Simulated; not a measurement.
# Cu4Zn4, PBE: a self-consistent calculation at fixed positions

Program: an electronic-structure code (development build), plane waves with its own PAW datasets. The cell is a known structure type with other elements put in, at an estimated volume. It was generated, and needn't be a real material.

## Input

Lengths are in Å, energies in eV and positions fractional. Keys for the starting density, mixing and convergence are left out.

```yaml
crystal:
  lattice:
    - [1.36123, 0.785911, 8.199399]
    - [0.0, -1.571822, 8.199399]
    - [4.083692, -2.357733, 0.0]
  atoms:
    - { symbol: Cu, position: [0.061855, 0.061855, 0.312715], spin: 1, spin_axis: [-0.3556, -0.34991, 0.86667] }
    - { symbol: Cu, position: [0.561855, 0.561855, 0.812715], spin: 1, spin_axis: [-0.26735, -0.88745, 0.37544] }
    - { symbol: Cu, position: [0.438145, 0.438145, 0.187285], spin: 1, spin_axis: [0.82549, 0.33108, -0.45712] }
    - { symbol: Cu, position: [0.938145, 0.938145, 0.687285], spin: 1, spin_axis: [-0.50742, 0.48424, -0.71276] }
    - { symbol: Zn, position: [0.3173, 0.3173, 0.5609] }
    - { symbol: Zn, position: [0.8173, 0.8173, 0.0609] }
    - { symbol: Zn, position: [0.1827, 0.1827, 0.9391] }
    - { symbol: Zn, position: [0.6827, 0.6827, 0.4391] }
kpoints:
  mp_grid: { grid: [7, 7, 4], shift: [0.0, 0.0, 0.5] }
magnetization:
  noncollinear: true
  spin_orbit: false
scf:
  occupations: { method: fermi_dirac }
hamiltonian:
  pseudopotentials: { kind: paw }
  xc: pbe
basis:
  ecutwfc: 420
```

## Result

- Free energy: -39776.7809 eV per cell, -4972.0976 eV per atom (its zero depends on the PAW datasets)
- Energy extrapolated to zero smearing: -39776.7366 eV per cell
- Valence electrons: 124
- k-points at the start of the run: 112
- Spin: spinor wavefunctions, with every site's spin moment under 0.01 μB

Electrons near each atom are the smooth valence density's integral over a sphere (radii in Å: Cu 1.40, Zn 1.40). The spheres may overlap, only waves up to 11 Å⁻¹ are summed, and the values aren't ionic charges.

| Atom | Electrons |
|---|---|
| Cu 1 | 18.72 |
| Cu 2 | 18.72 |
| Cu 3 | 18.72 |
| Cu 4 | 18.72 |
| Zn 5 | 11.51 |
| Zn 6 | 11.51 |
| Zn 7 | 11.51 |
| Zn 8 | 11.51 |

Long-wave Fourier components of the smooth valence density, as its integral over the cell times exp(-iG·r), in electrons:

| h k l | d, Å | Re | Im |
|---|---|---|---|
| 1 1 0 | 8.199 | 22.0 | 0.00 |
| 2 2 0 | 4.100 | -3.65 | 0.00 |
| 3 3 0 | 2.733 | -12.2 | 0.00 |
| 0 1 1 | 2.347 | -15.1 | 0.00 |
| 1 0 1 | 2.347 | -15.1 | 0.00 |
| 0 0 2 | 2.347 | -15.1 | 0.00 |
| 0 1 -1 | 2.316 | 0.89 | 0.00 |
| 1 0 -1 | 2.316 | 0.89 | 0.00 |
| 1 1 2 | 2.316 | 0.89 | 0.00 |
| 1 2 1 | 2.201 | -76.0 | 0.00 |
| 2 1 1 | 2.201 | -76.0 | 0.00 |
| 1 1 -2 | 2.201 | -76.0 | 0.00 |
| 1 2 -1 | 2.126 | 12.5 | 0.00 |
| 2 1 -1 | 2.126 | 12.5 | 0.00 |

This state isn't known to be the ground state.
